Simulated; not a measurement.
# Cl7CrPd2Ag4, a composed functional: a self-consistent calculation at fixed positions

Program: an electronic-structure code (development build), plane waves with its own PAW datasets. The cell is a crystal's, with a point defect. It was generated, and needn't be a real material.

## Input

Lengths are in Å, energies in eV and positions fractional. Keys for the starting density, mixing and convergence are left out.

```yaml
crystal:
  lattice:
    - [4.784304, 3.867935, 0.009133]
    - [4.788287, -3.872926, -0.006473]
    - [-0.00213, -0.015659, -7.66222]
  atoms:
    - { symbol: Cl, position: [0.771652, 0.775263, 0.995718] }
    - { symbol: Cl, position: [0.73434, 0.738498, 0.503588] }
    - { symbol: Cl, position: [0.232204, 0.233889, 0.007771] }
    - { symbol: Cr, position: [0.275953, 0.266309, 0.502328] }
    - { symbol: Pd, position: [0.004562, 0.003217, 0.005419] }
    - { symbol: Pd, position: [0.495164, 0.489323, 0.510367] }
    - { symbol: Ag, position: [0.986248, 0.525049, 0.754054] }
    - { symbol: Ag, position: [0.536415, 0.968873, 0.250102] }
    - { symbol: Ag, position: [0.009313, 0.490055, 0.24133] }
    - { symbol: Ag, position: [0.472459, 0.016034, 0.748824] }
    - { symbol: Cl, position: [0.826665, 0.189512, 0.791242] }
    - { symbol: Cl, position: [0.683804, 0.302467, 0.290835] }
    - { symbol: Cl, position: [0.204169, 0.814401, 0.208234] }
    - { symbol: Cl, position: [0.316109, 0.674881, 0.696736] }
kpoints:
  mp_grid: { grid: [3, 3, 3], shift: [0.0, 0.0, 0.5] }
magnetization:
  spin_polarized: false
scf:
  occupations: { method: fermi_dirac }
  lower_state_search: "off"
hamiltonian:
  pseudopotentials: { kind: paw }
  xc: { exchange: slater, correlation: pbe }
basis:
  ecutwfc: 420
```

## Result

- Free energy: -53683.5606 eV per cell, -3834.5400 eV per atom (its zero depends on the PAW datasets)
- Energy extrapolated to zero smearing: -53683.3077 eV per cell
- Valence electrons: 175
- k-points at the start of the run: 14
- Spin: not polarised

Electrons near each atom are the smooth valence density's integral over a sphere (radii in Å: Cl 1.28, Cr 1.40, Pd 1.40, Ag 1.40). The spheres may overlap, only waves up to 11 Å⁻¹ are summed, and the values aren't ionic charges.

| Atom | Electrons |
|---|---|
| Cl 1 | 6.30 |
| Cl 2 | 6.23 |
| Cl 3 | 6.27 |
| Cr 4 | 13.38 |
| Pd 5 | 17.92 |
| Pd 6 | 18.06 |
| Ag 7 | 18.05 |
| Ag 8 | 18.09 |
| Ag 9 | 18.00 |
| Ag 10 | 18.02 |
| Cl 11 | 6.31 |
| Cl 12 | 6.30 |
| Cl 13 | 6.34 |
| Cl 14 | 6.54 |

Long-wave Fourier components of the smooth valence density, as its integral over the cell times exp(-iG·r), in electrons:

| h k l | d, Å | Re | Im |
|---|---|---|---|
| 0 0 1 | 7.662 | -5.89 | 0.60 |
| 0 1 0 | 6.022 | -0.44 | -5.19 |
| 1 0 0 | 6.016 | -0.95 | -6.45 |
| 1 1 0 | 4.786 | -39.4 | 3.53 |
| 0 1 1 | 4.741 | 34.5 | 4.85 |
| 1 0 -1 | 4.740 | 33.4 | 7.24 |
| 0 1 -1 | 4.728 | 32.2 | 8.48 |
| 1 0 1 | 4.724 | 40.5 | 5.67 |
| 1 1 -1 | 4.060 | 4.58 | -4.59 |
| 1 1 1 | 4.058 | 5.17 | -4.13 |
| 1 -1 0 | 3.870 | -17.3 | 0.29 |
| 0 0 2 | 3.831 | -22.4 | -5.07 |
| 1 -1 -1 | 3.460 | -10.2 | -0.29 |
| 1 -1 1 | 3.449 | -3.46 | 1.89 |

This state isn't known to be the ground state.
